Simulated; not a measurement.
# SeO2H4, a composed functional: a self-consistent calculation at fixed positions

Program: an electronic-structure code (development build), plane waves with its own PAW datasets. The system is an isolated atom, molecule or cluster in a periodic box.

## Input

Lengths are in Å, energies in eV and positions fractional. Keys for the starting density, mixing and convergence are left out.

```yaml
crystal:
  lattice:
    - [16.920733, 0.0, 0.0]
    - [0.0, 16.920733, 0.0]
    - [0.0, 0.0, 16.920733]
  atoms:
    - { symbol: Se, position: [0.5, 0.5, 0.5] }
    - { symbol: O, position: [0.5, 0.5, 0.614023572] }
    - { symbol: H, position: [0.5, 0.545860897, 0.648419245] }
    - { symbol: H, position: [0.5, 0.454139103, 0.648419245] }
    - { symbol: O, position: [0.5, 0.5, 0.385976428] }
    - { symbol: H, position: [0.5, 0.545860897, 0.351580755] }
    - { symbol: H, position: [0.5, 0.454139103, 0.351580755] }
kpoints:
  mp_grid: { grid: [1, 1, 1], shift: [0, 0, 0] }
magnetization:
  spin_polarized: false
scf:
  occupations: { method: gaussian, width: 0.0123 }
hamiltonian:
  pseudopotentials: { kind: paw }
  xc:
    exchange: pbe
    correlation: pbe
    exx: [{ coeff: 0.38, omega: 0.512 }, { coeff: 0.138 }]
basis:
  ecutwfc: 420
```

## Result

- Free energy: -6665.9302 eV per cell, -952.2757 eV per atom (its zero depends on the PAW datasets)
- Valence electrons: 32
- k-points at the start of the run: 1
- Spin: not polarised

Electrons near each atom are the smooth valence density's integral over a sphere (radii in Å: Se 1.40, O 0.95, H 0.66). The spheres may overlap, only waves up to 11 Å⁻¹ are summed, and the values aren't ionic charges.

| Atom | Electrons |
|---|---|
| Se 1 | 15.30 |
| O 2 | 6.07 |
| H 3 | 1.03 |
| H 4 | 1.03 |
| O 5 | 6.07 |
| H 6 | 1.03 |
| H 7 | 1.03 |

Long-wave Fourier components of the smooth valence density, as its integral over the cell times exp(-iG·r), in electrons:

| h k l | d, Å | Re | Im |
|---|---|---|---|
| 0 0 1 | 16.921 | -27.4 | 0.00 |
| 0 1 0 | 16.921 | -31.4 | 0.00 |
| 1 0 0 | 16.921 | -31.5 | 0.00 |
| 0 1 1 | 11.965 | 26.9 | 0.00 |
| 0 1 -1 | 11.965 | 26.9 | 0.00 |
| 1 0 1 | 11.965 | 27.0 | 0.00 |
| 1 0 -1 | 11.965 | 27.0 | 0.00 |
| 1 1 0 | 11.965 | 30.9 | 0.00 |
| 1 -1 0 | 11.965 | 30.9 | 0.00 |
| 1 1 1 | 9.769 | -26.5 | 0.00 |
| 1 1 -1 | 9.769 | -26.5 | 0.00 |
| 1 -1 1 | 9.769 | -26.5 | 0.00 |
| 1 -1 -1 | 9.769 | -26.5 | 0.00 |
| 0 0 2 | 8.460 | 16.5 | 0.00 |

This state isn't known to be the ground state.
